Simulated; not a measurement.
# Hg10V2, r2SCAN with spin-orbit coupling: a self-consistent calculation at fixed positions

Program: an electronic-structure code (development build), plane waves with its own PAW datasets. The cell is a known structure type with other elements put in, then strained and with its atoms displaced. It was generated, and needn't be a real material.

## Input

Lengths are in Å, energies in eV and positions fractional. Keys for the starting density, mixing and convergence are left out.

```yaml
crystal:
  lattice:
    - [-0.004083, 7.686831, -0.007245]
    - [7.151655, -3.847219, 0.000725]
    - [2.478033, 0.00439, -6.049526]
  atoms:
    - { symbol: Hg, position: [0.187524, 0.200392, 0.96513] }
    - { symbol: Hg, position: [0.996706, 0.801358, 0.532251] }
    - { symbol: Hg, position: [0.814188, 0.802518, 0.030366] }
    - { symbol: Hg, position: [0.005428, 0.202554, 0.465794] }
    - { symbol: Hg, position: [0.480105, 0.235654, 0.526345] }
    - { symbol: Hg, position: [0.248549, 0.769864, 0.9702] }
    - { symbol: Hg, position: [0.518157, 0.771582, 0.470647] }
    - { symbol: Hg, position: [0.752332, 0.232534, 0.034584] }
    - { symbol: V, position: [0.194871, 0.001041, 0.746268] }
    - { symbol: V, position: [0.812204, 0.998528, 0.247289] }
    - { symbol: Hg, position: [0.502277, 0.500229, 0.006737] }
    - { symbol: Hg, position: [0.003788, 0.501855, 0.493084] }
kpoints:
  mp_grid: { grid: [3, 3, 3], shift: [0.0, 0.5, 0.5] }
magnetization:
  noncollinear: true
  spin_orbit: true
scf:
  occupations: { method: fermi_dirac, width: 0.145 }
hamiltonian:
  pseudopotentials: { kind: paw_fr }
  xc: r2scan
basis:
  ecutwfc: 500
```

## Result

- Free energy: -143850.2845 eV per cell, -11987.5237 eV per atom (its zero depends on the PAW datasets)
- Energy extrapolated to zero smearing: -143849.9133 eV per cell
- Valence electrons: 226
- k-points at the start of the run: 14
- Spin: spinor wavefunctions, with every site's spin moment under 0.01 μB

Electrons near each atom are the smooth valence density's integral over a sphere (radii in Å: Hg 1.40, V 1.40). The spheres may overlap, only waves up to 11 Å⁻¹ are summed, and the values aren't ionic charges.

| Atom | Electrons |
|---|---|
| Hg 1 | 18.73 |
| Hg 2 | 18.75 |
| Hg 3 | 18.76 |
| Hg 4 | 18.76 |
| Hg 5 | 18.74 |
| Hg 6 | 18.74 |
| Hg 7 | 18.71 |
| Hg 8 | 18.72 |
| V 9 | 12.98 |
| V 10 | 12.88 |
| Hg 11 | 18.67 |
| Hg 12 | 18.71 |

Long-wave Fourier components of the smooth valence density, as its integral over the cell times exp(-iG·r), in electrons:

| h k l | d, Å | Re | Im |
|---|---|---|---|
| 1 -1 0 | 6.651 | 21.0 | -0.17 |
| 1 0 0 | 6.641 | 23.0 | -0.87 |
| 0 1 0 | 6.615 | 18.0 | -0.10 |
| 0 0 1 | 6.048 | -0.23 | -2.07 |
| 0 1 1 | 5.660 | -0.48 | 1.53 |
| 1 0 1 | 4.973 | 13.3 | 1.12 |
| 1 -1 -1 | 4.967 | -10.4 | -0.65 |
| 1 -1 1 | 4.105 | 50.9 | 0.54 |
| 1 0 -1 | 4.097 | -49.7 | 1.47 |
| 1 -2 -1 | 3.857 | -46.1 | -0.04 |
| 1 1 1 | 3.856 | 47.0 | -1.33 |
| 2 -1 0 | 3.843 | -27.8 | 1.41 |
| 1 -2 0 | 3.828 | 12.7 | 1.05 |
| 1 1 0 | 3.822 | 15.2 | 0.13 |

A later search on this cell and these settings reached a state 90 meV per atom lower, so the state above isn't the ground state.
